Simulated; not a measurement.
# Cd2AlB2, a composed functional: a self-consistent calculation at fixed positions

Program: an electronic-structure code (development build), plane waves with its own PAW datasets. The cell is a known structure type with other elements put in, then strained and with its atoms displaced. It was generated, and needn't be a real material.

## Input

Lengths are in Å, energies in eV and positions fractional. Keys for the starting density, mixing and convergence are left out.

```yaml
crystal:
  lattice:
    - [3.280642, 0.015955, 0.099832]
    - [1.610288, -6.021872, 0.009603]
    - [-0.097598, -0.020937, -3.092506]
  atoms:
    - { symbol: Cd, position: [0.160425, 0.733705, 0.957902] }
    - { symbol: Cd, position: [0.81573, 0.284872, 0.080201] }
    - { symbol: Al, position: [0.541209, 0.992988, 0.52393] }
    - { symbol: B, position: [0.721116, 0.592789, 0.547357] }
    - { symbol: B, position: [0.331276, 0.374595, 0.457919] }
kpoints:
  mp_grid: { grid: [4, 2, 4], shift: [0, 0, 0] }
magnetization:
  spin_polarized: false
scf:
  occupations: { method: methfessel_paxton, width: 0.0544 }
hamiltonian:
  pseudopotentials: { kind: paw }
  xc: { exchange: pbe, correlation: pbe, exx: { coeff: 0.053 } }
basis:
  ecutwfc: 420
```

## Result

The hybrid ran on the mesh above. Its free energy and density were then corrected to a 6×3×6 mesh, by adding the change that a PBE run showed between the two meshes.

- Free energy: -17352.7003 eV per cell, -3470.5401 eV per atom (its zero depends on the PAW datasets)
- Valence electrons: 49
- k-points at the start of the run: 20
- Spin: not polarised

Electrons near each atom are the smooth valence density's integral over a sphere (radii in Å: Cd 1.40, Al 1.40, B 1.15). The spheres may overlap, only waves up to 11 Å⁻¹ are summed, and the values aren't ionic charges.

| Atom | Electrons |
|---|---|
| Cd 1 | 19.20 |
| Cd 2 | 19.40 |
| Al 3 | 2.32 |
| B 4 | 2.84 |
| B 5 | 3.00 |

Long-wave Fourier components of the smooth valence density, as its integral over the cell times exp(-iG·r), in electrons:

| h k l | d, Å | Re | Im |
|---|---|---|---|
| 0 1 0 | 6.029 | -7.51 | 0.03 |
| 1 0 0 | 3.169 | 11.4 | 1.30 |
| 1 1 0 | 3.154 | 20.5 | 0.60 |
| 0 0 1 | 3.088 | 21.9 | -2.89 |
| 0 2 0 | 3.015 | -24.4 | 3.16 |
| 0 1 1 | 2.763 | -11.9 | 2.50 |
| 0 1 -1 | 2.734 | 7.51 | 0.56 |
| 1 -1 0 | 2.551 | -20.7 | -3.43 |
| 1 2 0 | 2.528 | -15.4 | 0.81 |
| 1 0 -1 | 2.285 | 3.09 | 0.30 |
| 1 1 -1 | 2.271 | 20.5 | 2.79 |
| 0 2 1 | 2.171 | -14.7 | 3.66 |
| 1 1 1 | 2.147 | 10.9 | -1.10 |
| 1 0 1 | 2.145 | 15.3 | -0.64 |

This state isn't known to be the ground state.
